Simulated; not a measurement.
# GeMnRh2, PBE: a self-consistent calculation at fixed positions

Program: an electronic-structure code (development build), plane waves with its own PAW datasets. The cell is a known structure type with other elements put in, then strained and with its atoms displaced. It was generated, and needn't be a real material.

## Input

Lengths are in Å, energies in eV and positions fractional. Keys for the starting density, mixing and convergence are left out.

```yaml
crystal:
  lattice:
    - [0.002671, 3.021611, 3.016618]
    - [3.016124, 0.003854, 3.015435]
    - [3.021039, 3.025344, -0.001062]
  atoms:
    - { symbol: Ge, position: [0.503964, 0.49757, 0.47916] }
    - { symbol: Mn, position: [0.037357, 0.961473, 0.959351] }
    - { symbol: Rh, position: [0.266266, 0.248507, 0.200654] }
    - { symbol: Rh, position: [0.818657, 0.716913, 0.796436] }
kpoints:
  mp_grid: { grid: [5, 5, 5], shift: [0.0, 0.5, 0.5] }
magnetization:
  spin_polarized: false
scf:
  occupations: { method: fermi_dirac }
  lower_state_search: "off"
hamiltonian:
  pseudopotentials: { kind: paw }
  xc: pbe
basis:
  ecutwfc: 420
```

## Result

- Free energy: -20999.0294 eV per cell, -5249.7574 eV per atom (its zero depends on the PAW datasets)
- Energy extrapolated to zero smearing: -20998.8974 eV per cell
- Valence electrons: 63
- k-points at the start of the run: 63
- Spin: not polarised

Electrons near each atom are the smooth valence density's integral over a sphere (radii in Å: Ge 1.40, Mn 1.40, Rh 1.40). The spheres may overlap, only waves up to 11 Å⁻¹ are summed, and the values aren't ionic charges.

| Atom | Electrons |
|---|---|
| Ge 1 | 13.35 |
| Mn 2 | 14.89 |
| Rh 3 | 16.55 |
| Rh 4 | 16.64 |

Long-wave Fourier components of the smooth valence density, as the integral over the cell of the density times exp(-iG·r), in electrons:

| h k l | d, Å | Re | Im |
|---|---|---|---|
| 0 0 1 | 3.489 | 7.75 | 1.54 |
| 1 1 1 | 3.487 | -7.95 | 2.97 |
| 1 0 0 | 3.483 | 4.37 | -3.44 |
| 0 1 0 | 3.482 | -1.82 | 2.29 |
| 1 0 1 | 3.022 | 1.49 | 6.20 |
| 0 1 1 | 3.017 | -2.20 | 3.95 |
| 1 1 0 | 3.017 | -1.08 | 3.40 |
| 1 1 2 | 2.138 | 25.7 | 4.24 |
| 2 1 1 | 2.135 | 27.1 | -4.15 |
| 0 1 -1 | 2.135 | 29.0 | 0.35 |
| 1 0 -1 | 2.134 | 28.5 | -8.89 |
| 1 2 1 | 2.132 | 28.7 | 4.32 |
| 1 -1 0 | 2.132 | 27.8 | -9.14 |
| 1 0 2 | 1.823 | -7.76 | 2.24 |

This state isn't known to be the ground state. Spin polarisation was switched off, and a magnetic state may lie much lower.
